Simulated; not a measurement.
# CaSn3, a composed functional: a self-consistent calculation at fixed positions

Program: an electronic-structure code (development build), plane waves with its own PAW datasets. The cell is a known structure type with other elements put in, then strained and with its atoms displaced. It was generated, and needn't be a real material.

## Input

Lengths are in Å, energies in eV and positions fractional. Keys for the starting density, mixing and convergence are left out.

```yaml
crystal:
  lattice:
    - [4.651901, -0.006534, 0.027929]
    - [-0.006534, 4.586517, 0.044639]
    - [0.027929, 0.044639, 4.590773]
  atoms:
    - { symbol: Ca, position: [0.946543, 0.990664, 0.998879] }
    - { symbol: Sn, position: [0.049552, 0.503526, 0.44583] }
    - { symbol: Sn, position: [0.524879, 0.992337, 0.469727] }
    - { symbol: Sn, position: [0.532464, 0.452892, 0.000863] }
kpoints:
  mp_grid: { grid: [2, 2, 2], shift: [0, 0, 0] }
magnetization:
  spin_polarized: false
scf:
  occupations: { method: fermi_dirac }
hamiltonian:
  pseudopotentials: { kind: paw }
  xc: { exchange: pbesol, correlation: pbesol, exx: { coeff: 0.056 } }
basis:
  ecutwfc: 420
```

## Result

The hybrid ran on the mesh above. Its free energy and density were then corrected to a 4×4×4 mesh, by adding the change that a PBEsol run showed between the two meshes.

- Free energy: -19662.2327 eV per cell, -4915.5582 eV per atom (its zero depends on the PAW datasets)
- Valence electrons: 52
- k-points at the start of the run: 8
- Spin: not polarised

Electrons near each atom are the smooth valence density's integral over a sphere (radii in Å: Ca 1.40, Sn 1.40). The spheres may overlap, only waves up to 11 Å⁻¹ are summed, and the values aren't ionic charges.

| Atom | Electrons |
|---|---|
| Ca 1 | 8.63 |
| Sn 2 | 12.27 |
| Sn 3 | 12.29 |
| Sn 4 | 12.30 |

Long-wave Fourier components of the smooth valence density, as its integral over the cell times exp(-iG·r), in electrons:

| h k l | d, Å | Re | Im |
|---|---|---|---|
| 1 0 0 | 4.652 | -3.93 | 3.09 |
| 0 0 1 | 4.590 | -2.52 | -5.66 |
| 0 1 0 | 4.586 | -2.88 | -1.95 |
| 1 0 1 | 3.287 | -2.95 | 3.90 |
| 0 1 1 | 3.276 | -2.62 | -1.47 |
| 1 -1 0 | 3.271 | -3.58 | 1.76 |
| 1 1 0 | 3.261 | -2.74 | 6.93 |
| 1 0 -1 | 3.248 | -1.68 | 6.01 |
| 0 1 -1 | 3.213 | -2.87 | -4.09 |
| 1 1 1 | 2.687 | 26.7 | 3.27 |
| 1 -1 -1 | 2.670 | 23.9 | -9.21 |
| 1 -1 1 | 2.657 | 25.6 | -1.84 |
| 1 1 -1 | 2.631 | 24.2 | -4.01 |
| 2 0 0 | 2.326 | 20.2 | -5.40 |

This state isn't known to be the ground state.
